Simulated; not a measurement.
# OsAuCa3, BLYP: a self-consistent calculation at fixed positions

Program: an electronic-structure code (development build), plane waves with its own PAW datasets. The cell is a known structure type with other elements put in, at an estimated volume. It was generated, and needn't be a real material.

## Input

Lengths are in Å, energies in eV and positions fractional. Keys for the starting density, mixing and convergence are left out.

```yaml
crystal:
  lattice:
    - [4.871395, 0.0, 0.0]
    - [0.0, 4.871395, 0.0]
    - [0.0, 0.0, 4.871395]
  atoms:
    - { symbol: Os, position: [0.5, 0.5, 0.5] }
    - { symbol: Au, position: [0.0, 0.0, 0.0] }
    - { symbol: Ca, position: [0.0, 0.5, 0.5] }
    - { symbol: Ca, position: [0.5, 0.0, 0.5] }
    - { symbol: Ca, position: [0.5, 0.5, 0.0] }
kpoints:
  mp_grid: { grid: [4, 4, 4], shift: [0.0, 0.0, 0.0] }
magnetization:
  spin_polarized: false
scf:
  occupations: { method: fermi_dirac }
  lower_state_search: "off"
hamiltonian:
  pseudopotentials: { kind: paw }
  xc: blyp
basis:
  ecutwfc: 420
```

## Result

- Free energy: -30051.3360 eV per cell, -6010.2672 eV per atom (its zero depends on the PAW datasets)
- Energy extrapolated to zero smearing: -30051.2689 eV per cell
- Valence electrons: 65
- k-points at the start of the run: 10
- Spin: not polarised

Electrons near each atom are the smooth valence density's integral over a sphere (radii in Å: Os 1.40, Au 1.40, Ca 1.40). The spheres may overlap, only waves up to 11 Å⁻¹ are summed, and the values aren't ionic charges.

| Atom | Electrons |
|---|---|
| Os 1 | 15.51 |
| Au 2 | 17.76 |
| Ca 3 | 9.00 |
| Ca 4 | 9.00 |
| Ca 5 | 9.00 |

Long-wave Fourier components of the smooth valence density, as its integral over the cell times exp(-iG·r), in electrons:

| h k l | d, Å | Re | Im |
|---|---|---|---|
| 0 0 1 | 4.871 | -5.02 | 0.00 |
| 0 1 0 | 4.871 | -5.02 | 0.00 |
| 1 0 0 | 4.871 | -5.02 | 0.00 |
| 0 1 1 | 3.445 | 17.4 | 0.00 |
| 0 1 -1 | 3.445 | 17.4 | 0.00 |
| 1 0 1 | 3.445 | 17.4 | 0.00 |
| 1 0 -1 | 3.445 | 17.4 | 0.00 |
| 1 1 0 | 3.445 | 17.4 | 0.00 |
| 1 -1 0 | 3.445 | 17.4 | 0.00 |
| 1 1 1 | 2.812 | 18.6 | 0.00 |
| 1 1 -1 | 2.812 | 18.6 | 0.00 |
| 1 -1 1 | 2.812 | 18.6 | 0.00 |
| 1 -1 -1 | 2.812 | 18.6 | 0.00 |
| 0 0 2 | 2.436 | 30.4 | 0.00 |

This state isn't known to be the ground state.
